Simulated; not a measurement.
# Au6Sn6K2, PBE: a self-consistent calculation at fixed positions

Program: an electronic-structure code (development build), plane waves with its own PAW datasets. The cell is strained, with displaced atoms. It was generated, and needn't be a real material.

## Input

Lengths are in Å, energies in eV and positions fractional. Keys for the starting density, mixing and convergence are left out.

```yaml
crystal:
  lattice:
    - [4.539845, 0.105664, -0.00416]
    - [0.173606, 7.544637, 0.074491]
    - [-0.008274, 0.090168, 9.170488]
  atoms:
    - { symbol: Au, position: [0.236915, 0.252539, 0.071717] }
    - { symbol: Au, position: [0.79833, 0.76183, 0.939196] }
    - { symbol: Au, position: [0.273749, 0.530682, 0.596896] }
    - { symbol: Au, position: [0.218507, 0.972222, 0.550412] }
    - { symbol: Au, position: [0.762621, 0.470278, 0.419839] }
    - { symbol: Au, position: [0.760166, 0.043327, 0.428114] }
    - { symbol: Sn, position: [0.194993, 0.245895, 0.375575] }
    - { symbol: Sn, position: [0.73016, 0.75651, 0.595053] }
    - { symbol: Sn, position: [0.230405, 0.534333, 0.882488] }
    - { symbol: Sn, position: [0.197022, 0.9291, 0.893147] }
    - { symbol: Sn, position: [0.722628, 0.464119, 0.101515] }
    - { symbol: Sn, position: [0.734901, 0.088261, 0.114396] }
    - { symbol: K, position: [0.289235, 0.728421, 0.273562] }
    - { symbol: K, position: [0.764232, 0.270792, 0.743336] }
kpoints:
  mp_grid: { grid: [4, 3, 2], shift: [0.0, 0.0, 0.0] }
magnetization:
  spin_polarized: false
scf:
  occupations: { method: fermi_dirac }
  lower_state_search: "off"
hamiltonian:
  pseudopotentials: { kind: paw }
  xc: pbe
basis:
  ecutwfc: 420
```

## Result

- Free energy: -118116.0649 eV per cell, -8436.8618 eV per atom (its zero depends on the PAW datasets)
- Energy extrapolated to zero smearing: -118115.9851 eV per cell
- Valence electrons: 216
- k-points at the start of the run: 14
- Spin: not polarised

Electrons near each atom are the smooth valence density's integral over a sphere (radii in Å: Au 1.40, Sn 1.40, K 1.40). The spheres may overlap, only waves up to 11 Å⁻¹ are summed, and the values aren't ionic charges.

| Atom | Electrons |
|---|---|
| Au 1 | 18.13 |
| Au 2 | 18.18 |
| Au 3 | 17.96 |
| Au 4 | 18.12 |
| Au 5 | 17.98 |
| Au 6 | 18.17 |
| Sn 7 | 12.45 |
| Sn 8 | 12.34 |
| Sn 9 | 12.44 |
| Sn 10 | 12.51 |
| Sn 11 | 12.40 |
| Sn 12 | 12.41 |
| K 13 | 7.91 |
| K 14 | 7.91 |

Long-wave Fourier components of the smooth valence density, as its integral over the cell times exp(-iG·r), in electrons:

| h k l | d, Å | Re | Im |
|---|---|---|---|
| 0 0 1 | 9.169 | -12.4 | -2.99 |
| 0 1 0 | 7.537 | -3.06 | -2.94 |
| 0 1 1 | 5.880 | -34.1 | -4.86 |
| 0 1 -1 | 5.767 | 26.7 | 2.23 |
| 0 0 2 | 4.585 | 54.5 | 2.52 |
| 1 0 0 | 4.536 | 11.9 | 0.91 |
| 1 0 -1 | 4.070 | -12.6 | -4.09 |
| 1 0 1 | 4.062 | 17.6 | 2.50 |
| 1 1 0 | 3.969 | -2.10 | -0.14 |
| 0 1 2 | 3.952 | 0.80 | 8.55 |
| 0 1 -2 | 3.883 | 17.6 | -0.14 |
| 1 -1 0 | 3.809 | 17.1 | 2.54 |
| 0 2 0 | 3.769 | 20.2 | -0.82 |
| 1 1 1 | 3.653 | -22.5 | 13.3 |

This state isn't known to be the ground state.
